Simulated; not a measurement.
# Sb2Na6, a composed functional: a self-consistent calculation at fixed positions

Program: an electronic-structure code (development build), plane waves with its own PAW datasets. The cell is a known structure type with other elements put in, at an estimated volume, with no exact symmetry. It was generated, and needn't be a real material.

## Input

Lengths are in Å, energies in eV and positions fractional. Keys for the starting density, mixing and convergence are left out.

```yaml
crystal:
  lattice:
    - [5.1805472, -0.07818541, 0.02518639]
    - [-2.6579837, 4.62494479, 0.02436038]
    - [0.04466284, 0.07566785, 9.24209486]
  atoms:
    - { symbol: Sb, position: [0.349247, 0.703856, 0.24292] }
    - { symbol: Sb, position: [0.665962, 0.324125, 0.758293] }
    - { symbol: Na, position: [0.996205, 0.007865, 0.238689] }
    - { symbol: Na, position: [0.963837, 0.986418, 0.755244] }
    - { symbol: Na, position: [0.329806, 0.665511, 0.578471] }
    - { symbol: Na, position: [0.679111, 0.406886, 0.063789] }
    - { symbol: Na, position: [0.330036, 0.649591, 0.882383] }
    - { symbol: Na, position: [0.676187, 0.33773, 0.414584] }
kpoints:
  mp_grid: { grid: [4, 4, 2], shift: [0.5, 0.5, 0.0] }
magnetization:
  spin_polarized: false
scf:
  occupations: { method: fermi_dirac }
  lower_state_search: "off"
hamiltonian:
  pseudopotentials: { kind: paw }
  xc: { exchange: { slater: 0.41, rpw86: 0.59 }, correlation: vwn5 }
basis:
  ecutwfc: 420
```

## Result

- Free energy: -21922.8939 eV per cell, -2740.3617 eV per atom (its zero depends on the PAW datasets)
- Energy extrapolated to zero smearing: -21922.8935 eV per cell
- Valence electrons: 84
- k-points at the start of the run: 16
- Spin: not polarised

Electrons near each atom are the smooth valence density's integral over a sphere (radii in Å: Sb 1.40, Na 1.40). The spheres may overlap, only waves up to 11 Å⁻¹ are summed, and the values aren't ionic charges.

| Atom | Electrons |
|---|---|
| Sb 1 | 13.21 |
| Sb 2 | 13.26 |
| Na 3 | 8.35 |
| Na 4 | 8.35 |
| Na 5 | 8.28 |
| Na 6 | 8.31 |
| Na 7 | 8.31 |
| Na 8 | 8.26 |

Long-wave Fourier components of the smooth valence density, as its integral over the cell times exp(-iG·r), in electrons:

| h k l | d, Å | Re | Im |
|---|---|---|---|
| 0 0 1 | 9.241 | 1.58 | 2.06 |
| 0 0 2 | 4.620 | -25.2 | 2.08 |
| 0 1 0 | 4.584 | -12.3 | 3.06 |
| 1 -1 0 | 4.568 | -10.9 | 0.50 |
| 1 0 0 | 4.452 | -11.8 | 2.84 |
| 0 1 1 | 4.134 | 6.05 | -1.78 |
| 1 -1 1 | 4.096 | 7.73 | -2.83 |
| 1 -1 -1 | 4.094 | -0.58 | -1.17 |
| 0 1 -1 | 4.080 | -9.74 | 2.56 |
| 1 0 1 | 4.037 | -6.12 | 1.11 |
| 1 0 -1 | 3.985 | 7.17 | 1.97 |
| 0 1 2 | 3.281 | -11.3 | -3.43 |
| 1 -1 2 | 3.249 | -6.84 | -7.72 |
| 1 -1 -2 | 3.247 | -7.76 | -1.70 |

This state isn't known to be the ground state.
